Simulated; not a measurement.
# Sr2SbMnO6, a composed functional: a self-consistent calculation at fixed positions

Program: an electronic-structure code (development build), plane waves with its own PAW datasets. The cell is strained, with displaced atoms. It was generated, and needn't be a real material.

## Input

Lengths are in Å, energies in eV and positions fractional. Keys for the starting density, mixing and convergence are left out.

```yaml
crystal:
  lattice:
    - [0.11551, 5.441358, -0.11316]
    - [5.815917, 0.11551, -0.192291]
    - [3.105582, 2.860744, -4.131065]
  atoms:
    - { symbol: Sr, position: [0.247873, 0.760914, 0.491771] }
    - { symbol: Sr, position: [0.763538, 0.244339, 0.485893] }
    - { symbol: Sb, position: [0.994811, 0.985504, 0.035127] }
    - { symbol: Mn, position: [0.462895, 0.485907, 0.016815] }
    - { symbol: O, position: [0.767985, 0.735105, 0.46811] }
    - { symbol: O, position: [0.228346, 0.249994, 0.54257] }
    - { symbol: O, position: [0.284746, 0.266303, 0.97772] }
    - { symbol: O, position: [0.270859, 0.812106, 0.914946] }
    - { symbol: O, position: [0.816935, 0.803026, 0.955557] }
    - { symbol: O, position: [0.815874, 0.302554, 0.933555] }
kpoints:
  mp_grid: { grid: [4, 4, 5], shift: [0.0, 0.0, 0.0] }
magnetization:
  spin_polarized: false
scf:
  occupations: { method: fermi_dirac }
  lower_state_search: "off"
hamiltonian:
  pseudopotentials: { kind: paw }
  xc: { exchange: r2scan, correlation: pbe }
basis:
  ecutwfc: 500
```

## Result

- Free energy: -20926.4718 eV per cell, -2092.6472 eV per atom (its zero depends on the PAW datasets)
- Energy extrapolated to zero smearing: -20926.3249 eV per cell
- Valence electrons: 86
- k-points at the start of the run: 42
- Spin: not polarised

Electrons near each atom are the smooth valence density's integral over a sphere (radii in Å: Sr 1.40, Sb 1.40, Mn 1.40, O 0.95). The spheres may overlap, only waves up to 11 Å⁻¹ are summed, and the values aren't ionic charges.

| Atom | Electrons |
|---|---|
| Sr 1 | 8.04 |
| Sr 2 | 8.02 |
| Sb 3 | 15.00 |
| Mn 4 | 14.69 |
| O 5 | 5.94 |
| O 6 | 5.76 |
| O 7 | 5.79 |
| O 8 | 5.86 |
| O 9 | 5.83 |
| O 10 | 5.76 |

Long-wave Fourier components of the smooth valence density, as the integral over the cell of the density times exp(-iG·r), in electrons:

| h k l | d, Å | Re | Im |
|---|---|---|---|
| 0 1 1 | 4.841 | 1.12 | -1.21 |
| 1 0 1 | 4.569 | 2.02 | -3.14 |
| 0 1 0 | 4.542 | 0.56 | -0.50 |
| 1 0 0 | 4.404 | 3.67 | -3.16 |
| 1 1 1 | 4.046 | 20.5 | 3.30 |
| 0 0 1 | 3.969 | 19.0 | 2.88 |
| 1 -1 0 | 3.892 | 20.3 | -0.98 |
| 1 1 2 | 2.948 | 18.3 | 3.11 |
| 0 2 1 | 2.901 | 18.5 | 5.42 |
| 1 -1 -1 | 2.802 | 18.3 | 3.77 |
| 1 -1 1 | 2.756 | 18.7 | -4.48 |
| 1 1 0 | 2.732 | 16.5 | 2.48 |
| 2 0 1 | 2.717 | 17.9 | 6.18 |
| 1 2 2 | 2.532 | -0.62 | -2.85 |

This state isn't known to be the ground state. Spin polarisation was switched off, and a magnetic state may lie much lower.
